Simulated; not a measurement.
# SbMn2Na3O6, PBE: a self-consistent calculation at fixed positions

Program: an electronic-structure code (development build), plane waves with its own PAW datasets. The cell is strained, with displaced atoms. It was generated, and needn't be a real material.

## Input

Lengths are in Å, energies in eV and positions fractional. Keys for the starting density, mixing and convergence are left out.

```yaml
crystal:
  lattice:
    - [2.716255, 4.730395, -0.053701]
    - [2.898392, -4.835826, 0.038465]
    - [1.915122, 0.016799, -5.574678]
  atoms:
    - { symbol: Sb, position: [0.973502, 0.956767, 0.008693] }
    - { symbol: Mn, position: [0.641719, 0.312346, 0.017421] }
    - { symbol: Mn, position: [0.330822, 0.64222, 0.009588] }
    - { symbol: Na, position: [0.479105, 0.49618, 0.518769] }
    - { symbol: Na, position: [0.807527, 0.124645, 0.520122] }
    - { symbol: Na, position: [0.134854, 0.798115, 0.500957] }
    - { symbol: O, position: [0.651594, 0.93227, 0.218872] }
    - { symbol: O, position: [0.051413, 0.336688, 0.81011] }
    - { symbol: O, position: [0.357936, 0.032541, 0.802695] }
    - { symbol: O, position: [0.922288, 0.632192, 0.214161] }
    - { symbol: O, position: [0.753504, 0.776702, 0.831132] }
    - { symbol: O, position: [0.256935, 0.235143, 0.20027] }
kpoints:
  mp_grid: { grid: [4, 4, 3], shift: [0.0, 0.5, 0.0] }
magnetization:
  spin_polarized: false
scf:
  occupations: { method: fermi_dirac }
  lower_state_search: "off"
hamiltonian:
  pseudopotentials: { kind: paw }
  xc: pbe
basis:
  ecutwfc: 420
```

## Result

- Free energy: -22143.5380 eV per cell, -1845.2948 eV per atom (its zero depends on the PAW datasets)
- Energy extrapolated to zero smearing: -22143.3490 eV per cell
- Valence electrons: 108
- k-points at the start of the run: 24
- Spin: not polarised

Electrons near each atom are the smooth valence density's integral over a sphere (radii in Å: Sb 1.40, Mn 1.40, Na 1.40, O 0.95). The spheres may overlap, only waves up to 11 Å⁻¹ are summed, and the values aren't ionic charges.

| Atom | Electrons |
|---|---|
| Sb 1 | 14.44 |
| Mn 2 | 14.26 |
| Mn 3 | 14.26 |
| Na 4 | 8.38 |
| Na 5 | 8.40 |
| Na 6 | 8.35 |
| O 7 | 5.72 |
| O 8 | 5.63 |
| O 9 | 5.63 |
| O 10 | 5.73 |
| O 11 | 5.85 |
| O 12 | 5.62 |

Long-wave Fourier components of the smooth valence density, as its integral over the cell times exp(-iG·r), in electrons:

| h k l | d, Å | Re | Im |
|---|---|---|---|
| 0 0 1 | 5.569 | 25.4 | -1.81 |
| 1 -1 0 | 4.780 | 5.85 | 1.30 |
| 0 1 0 | 4.721 | 3.58 | 3.38 |
| 1 0 0 | 4.556 | 0.63 | 2.06 |
| 0 1 1 | 4.240 | 1.34 | 1.27 |
| 1 0 1 | 4.170 | 0.41 | 1.00 |
| 1 -1 1 | 3.662 | -0.89 | -1.89 |
| 1 -1 -1 | 3.593 | 4.91 | -0.52 |
| 0 1 -1 | 3.185 | -2.42 | -1.86 |
| 1 0 -1 | 3.111 | -3.97 | 0.07 |
| 0 0 2 | 2.784 | 26.4 | -4.16 |
| 1 -2 0 | 2.783 | 4.98 | -2.86 |
| 1 1 1 | 2.772 | 9.16 | 2.11 |
| 0 1 2 | 2.764 | -8.16 | 4.79 |

This state isn't known to be the ground state.
